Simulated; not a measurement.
# Mn4Ga2Ge2, PBEsol: a self-consistent calculation at fixed positions

Program: an electronic-structure code (development build), plane waves with its own PAW datasets. The system is an isolated atom, molecule or cluster in a periodic box.

## Input

Lengths are in Å, energies in eV and positions fractional. Keys for the starting density, mixing and convergence are left out.

```yaml
crystal:
  lattice:
    - [14.485359, 0.0, 0.0]
    - [0.0, 12.499682, 0.0]
    - [0.0, 0.0, 15.163119]
  atoms:
    - { symbol: Mn, position: [0.442250162, 0.500770579, 0.453997385], spin: 4.5 }
    - { symbol: Ga, position: [0.606678558, 0.420445314, 0.494255708] }
    - { symbol: Ga, position: [0.429770692, 0.636561303, 0.589838477] }
    - { symbol: Ge, position: [0.431217849, 0.592173622, 0.297351915] }
    - { symbol: Ge, position: [0.304737507, 0.35314757, 0.444960341] }
    - { symbol: Mn, position: [0.695262493, 0.487470526, 0.635470077], spin: 4.5 }
    - { symbol: Mn, position: [0.565907529, 0.64685243, 0.708883628], spin: 4.5 }
    - { symbol: Mn, position: [0.396673222, 0.376784604, 0.291116372], spin: 4.5 }
kpoints:
  mp_grid: { grid: [1, 1, 1], shift: [0.0, 0.0, 0.0] }
magnetization:
  spin_polarized: true
scf:
  occupations: { method: gaussian, width: 0.0144 }
hamiltonian:
  pseudopotentials: { kind: paw }
  xc: pbesol
basis:
  ecutwfc: 420
```

## Result

- Free energy: -31449.9405 eV per cell, -3931.2426 eV per atom (its zero depends on the PAW datasets)
- Energy extrapolated to zero smearing: -31449.9405 eV per cell
- Valence electrons: 114
- k-points at the start of the run: 1
- Spin: collinear
- Total spin moment of the cell: about 14.0 μB

Electrons near each atom are the smooth valence density's integral over a sphere (radii in Å: Mn 1.40, Ga 1.40, Ge 1.40). The spheres may overlap, only waves up to 11 Å⁻¹ are summed, and the values aren't ionic charges. The spin moments are the program's own, from other spheres that don't overlap.

| Atom | Electrons | Spin moment, μB |
|---|---|---|
| Mn 1 | 14.04 | 3.42 |
| Ga 2 | 11.69 | -0.14 |
| Ga 3 | 11.68 | -0.11 |
| Ge 4 | 12.54 | -0.48 |
| Ge 5 | 12.52 | -0.52 |
| Mn 6 | 13.77 | 4.18 |
| Mn 7 | 13.76 | 4.21 |
| Mn 8 | 13.79 | 4.09 |

Long-wave Fourier components of the smooth valence density, as its integral over the cell times exp(-iG·r), in electrons:

| h k l | d, Å | Re | Im |
|---|---|---|---|
| 0 0 1 | 15.163 | -71.9 | -4.70 |
| 1 0 0 | 14.485 | -82.4 | -10.7 |
| 0 1 0 | 12.500 | -87.4 | 0.49 |
| 1 0 1 | 10.474 | 17.5 | 13.3 |
| 1 0 -1 | 10.474 | 82.0 | 1.04 |
| 0 1 1 | 9.645 | 35.1 | 10.8 |
| 0 1 -1 | 9.645 | 78.3 | 1.81 |
| 1 1 0 | 9.463 | 54.3 | -5.68 |
| 1 -1 0 | 9.463 | 71.8 | 12.5 |
| 1 1 1 | 8.028 | 5.69 | -2.78 |
| 1 1 -1 | 8.028 | -78.3 | 2.83 |
| 1 -1 1 | 8.028 | -34.4 | -14.8 |
| 1 -1 -1 | 8.028 | -51.9 | 9.01 |
| 0 0 2 | 7.582 | 2.32 | -0.48 |

This state isn't known to be the ground state.
